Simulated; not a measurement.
# N2Ba2, PBE with spin-orbit coupling: a self-consistent calculation at fixed positions

Program: an electronic-structure code (development build), plane waves with its own PAW datasets. The cell is a known structure type with other elements put in, then strained and with its atoms displaced. It was generated, and needn't be a real material.

## Input

Lengths are in Å, energies in eV and positions fractional. Keys for the starting density, mixing and convergence are left out.

```yaml
crystal:
  lattice:
    - [4.086699, 0.006984, 0.005813]
    - [-2.037301, 3.536515, -0.003238]
    - [0.00583, -2.360652, 6.961977]
  atoms:
    - { symbol: "N", position: [0.507858, 0.015337, 0.505571] }
    - { symbol: Ba, position: [0.232358, 0.490017, 0.723336] }
    - { symbol: Ba, position: [0.76217, 0.502077, 0.274926] }
    - { symbol: "N", position: [0.006643, 0.017172, 0.002985] }
kpoints:
  mp_grid: { grid: [5, 5, 3], shift: [0.0, 0.5, 0.5] }
magnetization:
  noncollinear: true
  spin_orbit: true
scf:
  occupations: { method: fermi_dirac }
hamiltonian:
  pseudopotentials: { kind: paw_fr }
  xc: pbe
basis:
  ecutwfc: 420
```

## Result

- Free energy: -12676.0198 eV per cell, -3169.0050 eV per atom (its zero depends on the PAW datasets)
- Energy extrapolated to zero smearing: -12675.8808 eV per cell
- Valence electrons: 30
- k-points at the start of the run: 38
- Spin: spinor wavefunctions, with every site's spin moment under 0.01 μB

Electrons near each atom are the smooth valence density's integral over a sphere (radii in Å: N 1.02, Ba 1.40). The spheres may overlap, only waves up to 11 Å⁻¹ are summed, and the values aren't ionic charges.

| Atom | Electrons |
|---|---|
| N 1 | 4.55 |
| Ba 2 | 7.39 |
| Ba 3 | 7.38 |
| N 4 | 4.40 |

Long-wave Fourier components of the smooth valence density, as its integral over the cell times exp(-iG·r), in electrons:

| h k l | d, Å | Re | Im |
|---|---|---|---|
| 0 0 1 | 6.962 | -2.56 | 0.07 |
| 1 0 0 | 3.496 | 0.73 | 0.05 |
| 0 1 -1 | 3.490 | 0.99 | -0.08 |
| 1 -1 0 | 3.483 | -0.58 | 0.08 |
| 0 0 2 | 3.481 | -0.54 | -0.51 |
| 1 0 -1 | 3.354 | -0.73 | -0.24 |
| 0 1 0 | 3.352 | -0.77 | -0.97 |
| 1 -1 1 | 3.350 | -0.55 | 0.24 |
| 1 0 1 | 2.936 | 13.2 | -0.36 |
| 0 1 -2 | 2.930 | 13.1 | -0.24 |
| 1 -1 -1 | 2.923 | 13.3 | 0.49 |
| 1 -1 2 | 2.701 | 2.00 | 0.16 |
| 0 1 1 | 2.700 | 1.04 | 0.05 |
| 1 0 -2 | 2.700 | 1.20 | -0.06 |

A later search on this cell and these settings reached a state 73 meV per atom lower, so the state above isn't the ground state.
